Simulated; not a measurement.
# Ir5Ce, PBE +U with spin-orbit coupling: a self-consistent calculation at fixed positions

Program: an electronic-structure code (development build), plane waves with its own PAW datasets. The cell is a known structure type with other elements put in, at an estimated volume. It was generated, and needn't be a real material.

## Input

Lengths are in Å, energies in eV and positions fractional. Keys for the starting density, mixing and convergence are left out.

```yaml
crystal:
  lattice:
    - [2.620268, 4.538433, 0.0]
    - [-2.620268, 4.538433, 0.0]
    - [0.0, 0.0, 4.308885]
  atoms:
    - { symbol: Ir, position: [0.5, 0.5, 0.5] }
    - { symbol: Ir, position: [0.5, 0.0, 0.5] }
    - { symbol: Ir, position: [0.0, 0.5, 0.5] }
    - { symbol: Ce, position: [0.0, 0.0, 0.0] }
    - { symbol: Ir, position: [0.3333, 0.3334, 0.0] }
    - { symbol: Ir, position: [0.6666, 0.6667, 0.0] }
kpoints:
  mp_grid: { grid: [4, 4, 4], shift: [0.0, 0.0, 0.5] }
magnetization:
  noncollinear: true
  spin_orbit: true
scf:
  occupations: { method: methfessel_paxton, width: 0.0106 }
hamiltonian:
  pseudopotentials: { kind: paw_fr }
  xc: pbe
  hubbard:
    projectors: all-electron-ortho-atomic
    sites: [{ species: Ir, l: d, u_eff: 6.45 }]
    double_counting: amf
basis:
  ecutwfc: 420
```

## Result

- Free energy: -66420.6234 eV per cell, -11070.1039 eV per atom (its zero depends on the PAW datasets)
- Energy extrapolated to zero smearing: -66420.6234 eV per cell
- Valence electrons: 97
- k-points at the start of the run: 32 (the crystal's symmetry wasn't imposed)
- Spin: spinor wavefunctions, with every site's spin moment under 0.01 μB

Electrons near each atom are the smooth valence density's integral over a sphere (radii in Å: Ir 1.40, Ce 1.40). The spheres may overlap, only waves up to 11 Å⁻¹ are summed, and the values aren't ionic charges.

| Atom | Electrons |
|---|---|
| Ir 1 | 16.26 |
| Ir 2 | 16.25 |
| Ir 3 | 16.26 |
| Ce 4 | 9.37 |
| Ir 5 | 16.19 |
| Ir 6 | 16.19 |

Eigenvalues of the Hubbard occupation matrices (spin and orbital together):

- Ir 1 5d: 0.47 0.47 0.77 0.77 0.83 0.83 0.88 0.88 0.94 0.94
- Ir 2 5d: 0.44 0.44 0.80 0.80 0.83 0.83 0.87 0.87 0.94 0.94
- Ir 3 5d: 0.47 0.47 0.77 0.77 0.82 0.82 0.88 0.88 0.94 0.94
- Ir 5 5d: 0.37 0.37 0.81 0.81 0.88 0.88 0.89 0.89 0.92 0.92
- Ir 6 5d: 0.37 0.37 0.81 0.81 0.88 0.88 0.89 0.89 0.92 0.92

Long-wave Fourier components of the smooth valence density, as its integral over the cell times exp(-iG·r), in electrons:

| h k l | d, Å | Re | Im |
|---|---|---|---|
| 0 1 0 | 4.538 | -18.9 | 0.00 |
| 1 0 0 | 4.538 | -18.8 | 0.00 |
| 1 1 0 | 4.538 | -18.8 | 0.00 |
| 0 0 1 | 4.309 | -5.53 | 0.00 |
| 0 1 1 | 3.125 | 4.84 | 0.00 |
| 0 1 -1 | 3.125 | 4.84 | 0.00 |
| 1 0 1 | 3.125 | 4.83 | 0.00 |
| 1 0 -1 | 3.125 | 4.82 | 0.00 |
| 1 1 1 | 3.125 | 4.83 | 0.00 |
| 1 1 -1 | 3.125 | 4.82 | 0.00 |
| 1 -1 0 | 2.620 | 11.7 | 0.01 |
| 1 2 0 | 2.620 | 11.7 | -0.01 |
| 2 1 0 | 2.620 | 11.8 | 0.01 |
| 0 2 0 | 2.269 | 16.3 | 0.00 |

This state isn't known to be the ground state. An open f shell has many self-consistent states, and a run often ends in a higher one.
